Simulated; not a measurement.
# TiAl, a composed functional: a self-consistent calculation at fixed positions

Program: an electronic-structure code (development build), plane waves with its own PAW datasets. The cell is a known structure type with other elements put in, then strained and with its atoms displaced. It was generated, and needn't be a real material.

## Input

Lengths are in Å, energies in eV and positions fractional. Keys for the starting density, mixing and convergence are left out.

```yaml
crystal:
  lattice:
    - [0.016658, 2.416593, 2.416646]
    - [2.47966, -0.004664, 2.437968]
    - [2.457272, 2.415526, 0.017725]
  atoms:
    - { symbol: Ti, position: [0.991106, 0.987435, 0.012628] }
    - { symbol: Al, position: [0.517131, 0.510188, 0.473912] }
kpoints:
  mp_grid: { grid: [6, 6, 6], shift: [0.5, 0.5, 0.5] }
magnetization:
  spin_polarized: false
scf:
  occupations: { method: fermi_dirac }
  lower_state_search: "off"
hamiltonian:
  pseudopotentials: { kind: paw }
  xc: { exchange: { rpbe: 0.56, slater: 0.44 }, correlation: pbe }
basis:
  ecutwfc: 420
```

## Result

- Free energy: -2991.6805 eV per cell, -1495.8402 eV per atom (its zero depends on the PAW datasets)
- Energy extrapolated to zero smearing: -2991.6491 eV per cell
- Valence electrons: 15
- k-points at the start of the run: 108
- Spin: not polarised

Electrons near each atom are the smooth valence density's integral over a sphere (radii in Å: Ti 1.40, Al 1.40). The spheres may overlap, only waves up to 11 Å⁻¹ are summed, and the values aren't ionic charges.

| Atom | Electrons |
|---|---|
| Ti 1 | 11.36 |
| Al 2 | 2.77 |

Long-wave Fourier components of the smooth valence density, as its integral over the cell times exp(-iG·r), in electrons:

| h k l | d, Å | Re | Im |
|---|---|---|---|
| 0 1 0 | 2.827 | 6.54 | 0.58 |
| 1 1 1 | 2.820 | 6.54 | 0.39 |
| 1 0 0 | 2.794 | 6.51 | 0.43 |
| 0 0 1 | 2.793 | 6.49 | -0.62 |
| 0 1 1 | 2.460 | 6.21 | 0.01 |
| 1 0 1 | 2.418 | 6.04 | -0.13 |
| 1 1 0 | 2.418 | 5.98 | 0.77 |
| 1 2 1 | 1.738 | 3.78 | 0.54 |
| 1 -1 0 | 1.727 | 3.78 | -0.08 |
| 1 1 2 | 1.722 | 3.77 | -0.12 |
| 0 1 -1 | 1.711 | 3.67 | 0.65 |
| 1 0 -1 | 1.711 | 3.70 | 0.56 |
| 2 1 1 | 1.709 | 3.68 | 0.45 |
| 0 2 1 | 1.486 | 3.12 | 0.25 |

This state isn't known to be the ground state.
